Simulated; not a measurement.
# SrMn2O3, a composed functional: a self-consistent calculation at fixed positions

Program: an electronic-structure code (development build), plane waves with its own PAW datasets. The cell is a known structure type with other elements put in, at an estimated volume. It was generated, and needn't be a real material.

## Input

Lengths are in Å, energies in eV and positions fractional. Keys for the starting density, mixing and convergence are left out.

```yaml
crystal:
  lattice:
    - [0.0, 0.0, 3.437756]
    - [0.0, -4.243964, 0.0]
    - [5.307133, 2.121982, -1.718878]
  atoms:
    - { symbol: Sr, position: [0.5, 0.0, 0.0] }
    - { symbol: Mn, position: [0.1883, 0.6883, 0.3766] }
    - { symbol: Mn, position: [0.8117, 0.3117, 0.6234] }
    - { symbol: O, position: [0.203, 0.203, 0.406] }
    - { symbol: O, position: [0.797, 0.797, 0.594] }
    - { symbol: O, position: [0.0, 0.5, 0.0] }
kpoints:
  mp_grid: { grid: [6, 5, 4], shift: [0.5, 0.0, 0.5] }
magnetization:
  spin_polarized: false
scf:
  occupations: { method: gaussian, width: 0.0767 }
  lower_state_search: "off"
hamiltonian:
  pseudopotentials: { kind: paw }
  xc:
    exchange: { pbe: { weight: 1.0, kappa: 0.997, mu: 0.1927 } }
    correlation: pbesol
basis:
  ecutwfc: 420
```

## Result

- Free energy: -13029.2015 eV per cell, -2171.5336 eV per atom (its zero depends on the PAW datasets)
- Energy extrapolated to zero smearing: -13029.1823 eV per cell
- Valence electrons: 58
- k-points at the start of the run: 60
- Spin: not polarised

Electrons near each atom are the smooth valence density's integral over a sphere (radii in Å: Sr 1.40, Mn 1.40, O 0.95). The spheres may overlap, only waves up to 11 Å⁻¹ are summed, and the values aren't ionic charges.

| Atom | Electrons |
|---|---|
| Sr 1 | 8.07 |
| Mn 2 | 14.69 |
| Mn 3 | 14.69 |
| O 4 | 5.63 |
| O 5 | 5.63 |
| O 6 | 5.62 |

Long-wave Fourier components of the smooth valence density, as its integral over the cell times exp(-iG·r), in electrons:

| h k l | d, Å | Re | Im |
|---|---|---|---|
| 0 0 1 | 5.307 | -14.9 | 0.00 |
| 0 1 0 | 3.941 | -5.08 | 0.00 |
| 0 1 -1 | 3.941 | -5.08 | 0.00 |
| 1 0 0 | 3.271 | 10.6 | 0.00 |
| 1 0 -1 | 3.271 | 10.6 | 0.00 |
| 0 1 1 | 2.718 | 11.3 | 0.00 |
| 0 1 -2 | 2.718 | 11.3 | 0.00 |
| 1 1 -1 | 2.671 | -19.2 | 0.00 |
| 1 -1 0 | 2.671 | -19.2 | 0.00 |
| 0 0 2 | 2.654 | 11.5 | 0.00 |
| 1 0 1 | 2.466 | -22.3 | 0.00 |
| 1 0 -2 | 2.466 | -22.3 | 0.00 |
| 1 1 0 | 2.386 | -0.51 | 0.00 |
| 1 1 -2 | 2.386 | -0.51 | 0.00 |

This state isn't known to be the ground state.
